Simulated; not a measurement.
# TlSe2Rh2, PBE: a self-consistent calculation at fixed positions

Program: an electronic-structure code (development build), plane waves with its own PAW datasets. The cell is a known structure type with other elements put in, then strained and with its atoms displaced. It was generated, and needn't be a real material.

## Input

Lengths are in Å, energies in eV and positions fractional. Keys for the starting density, mixing and convergence are left out.

```yaml
crystal:
  lattice:
    - [0.077181, 3.970357, -0.005376]
    - [3.794456, 0.077181, -0.09469]
    - [2.1019, 2.033198, -6.867437]
  atoms:
    - { symbol: Tl, position: [0.005889, 0.006222, 0.001021] }
    - { symbol: Se, position: [0.359122, 0.371667, 0.296484] }
    - { symbol: Se, position: [0.683663, 0.640412, 0.69257] }
    - { symbol: Rh, position: [0.725154, 0.256483, 0.501144] }
    - { symbol: Rh, position: [0.21085, 0.774946, 0.500123] }
kpoints:
  mp_grid: { grid: [5, 5, 3], shift: [0.5, 0.5, 0.0] }
magnetization:
  spin_polarized: false
scf:
  occupations: { method: fermi_dirac }
  lower_state_search: "off"
hamiltonian:
  pseudopotentials: { kind: paw }
  xc: pbe
basis:
  ecutwfc: 420
```

## Result

- Free energy: -35188.0089 eV per cell, -7037.6018 eV per atom (its zero depends on the PAW datasets)
- Energy extrapolated to zero smearing: -35187.9212 eV per cell
- Valence electrons: 79
- k-points at the start of the run: 38
- Spin: not polarised

Electrons near each atom are the smooth valence density's integral over a sphere (radii in Å: Tl 1.40, Se 1.40, Rh 1.40). The spheres may overlap, only waves up to 11 Å⁻¹ are summed, and the values aren't ionic charges.

| Atom | Electrons |
|---|---|
| Tl 1 | 11.16 |
| Se 2 | 15.46 |
| Se 3 | 15.69 |
| Rh 4 | 16.74 |
| Rh 5 | 16.84 |

Long-wave Fourier components of the smooth valence density, as its integral over the cell times exp(-iG·r), in electrons:

| h k l | d, Å | Re | Im |
|---|---|---|---|
| 0 0 1 | 6.811 | -28.9 | -0.28 |
| 1 0 1 | 3.811 | -8.39 | 0.95 |
| 1 0 0 | 3.808 | -3.17 | 1.62 |
| 0 1 1 | 3.697 | -5.11 | -0.19 |
| 0 1 0 | 3.605 | -6.41 | 0.14 |
| 0 0 2 | 3.406 | 12.8 | -1.58 |
| 1 0 2 | 2.990 | 28.1 | -1.42 |
| 1 0 -1 | 2.986 | 26.7 | -3.91 |
| 0 1 2 | 2.982 | 29.1 | 0.18 |
| 0 1 -1 | 2.841 | 24.4 | -1.49 |
| 1 1 1 | 2.796 | 6.78 | -5.38 |
| 1 -1 0 | 2.688 | 7.36 | -7.64 |
| 1 1 2 | 2.621 | 17.8 | 2.01 |
| 1 1 0 | 2.554 | 18.5 | 2.44 |

This state isn't known to be the ground state.
